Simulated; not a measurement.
# CoF6Rb2Na, LDA: a self-consistent calculation at fixed positions

Program: an electronic-structure code (development build), plane waves with its own PAW datasets. The cell is a known structure type with other elements put in, then strained and with its atoms displaced. It was generated, and needn't be a real material.

## Input

Lengths are in Å, energies in eV and positions fractional. Keys for the starting density, mixing and convergence are left out.

```yaml
crystal:
  lattice:
    - [0.113966, 4.319278, 4.220215]
    - [4.234247, 0.116023, 4.218158]
    - [4.33654, 4.419514, 0.01373]
  atoms:
    - { symbol: Co, position: [0.987031, 0.975584, 0.007443] }
    - { symbol: F, position: [0.750741, 0.252349, 0.225232] }
    - { symbol: F, position: [0.235175, 0.742816, 0.204192] }
    - { symbol: F, position: [0.252981, 0.753137, 0.7642] }
    - { symbol: F, position: [0.752538, 0.234988, 0.764814] }
    - { symbol: F, position: [0.223771, 0.239257, 0.753824] }
    - { symbol: F, position: [0.780417, 0.78169, 0.232546] }
    - { symbol: Rb, position: [0.249137, 0.257768, 0.252355] }
    - { symbol: Rb, position: [0.781628, 0.756862, 0.710225] }
    - { symbol: Na, position: [0.521723, 0.477754, 0.494257] }
kpoints:
  mp_grid: { grid: [4, 4, 4], shift: [0.0, 0.0, 0.5] }
magnetization:
  spin_polarized: false
scf:
  occupations: { method: fermi_dirac }
  lower_state_search: "off"
hamiltonian:
  pseudopotentials: { kind: paw }
  xc: lda
basis:
  ecutwfc: 420
```

## Result

- Free energy: -17640.0749 eV per cell, -1764.0075 eV per atom (its zero depends on the PAW datasets)
- Energy extrapolated to zero smearing: -17640.0346 eV per cell
- Valence electrons: 86
- k-points at the start of the run: 32
- Spin: not polarised

Electrons near each atom are the smooth valence density's integral over a sphere (radii in Å: Co 1.39, F 0.96, Rb 1.40, Na 1.40). The spheres may overlap, only waves up to 11 Å⁻¹ are summed, and the values aren't ionic charges.

| Atom | Electrons |
|---|---|
| Co 1 | 17.36 |
| F 2 | 6.63 |
| F 3 | 6.64 |
| F 4 | 6.63 |
| F 5 | 6.63 |
| F 6 | 6.63 |
| F 7 | 6.75 |
| Rb 8 | 7.45 |
| Rb 9 | 7.45 |
| Na 10 | 8.50 |

Long-wave Fourier components of the smooth valence density, as its integral over the cell times exp(-iG·r), in electrons:

| h k l | d, Å | Re | Im |
|---|---|---|---|
| 1 1 1 | 4.999 | 14.8 | 2.83 |
| 0 0 1 | 4.978 | 10.2 | -0.74 |
| 1 0 0 | 4.826 | 11.1 | 2.07 |
| 0 1 0 | 4.823 | 8.83 | 0.93 |
| 1 0 1 | 4.307 | 22.6 | -1.54 |
| 0 1 1 | 4.224 | 22.0 | 3.56 |
| 1 1 0 | 4.212 | 22.7 | 6.89 |
| 1 1 2 | 3.095 | 18.0 | -0.32 |
| 2 1 1 | 3.017 | 17.5 | -0.52 |
| 0 1 -1 | 3.006 | 16.4 | 2.74 |
| 1 2 1 | 2.987 | 15.7 | 8.84 |
| 1 0 -1 | 2.979 | 15.9 | -0.82 |
| 1 -1 0 | 2.942 | 15.8 | -2.27 |
| 2 1 2 | 2.628 | 6.34 | 1.43 |

This state isn't known to be the ground state.
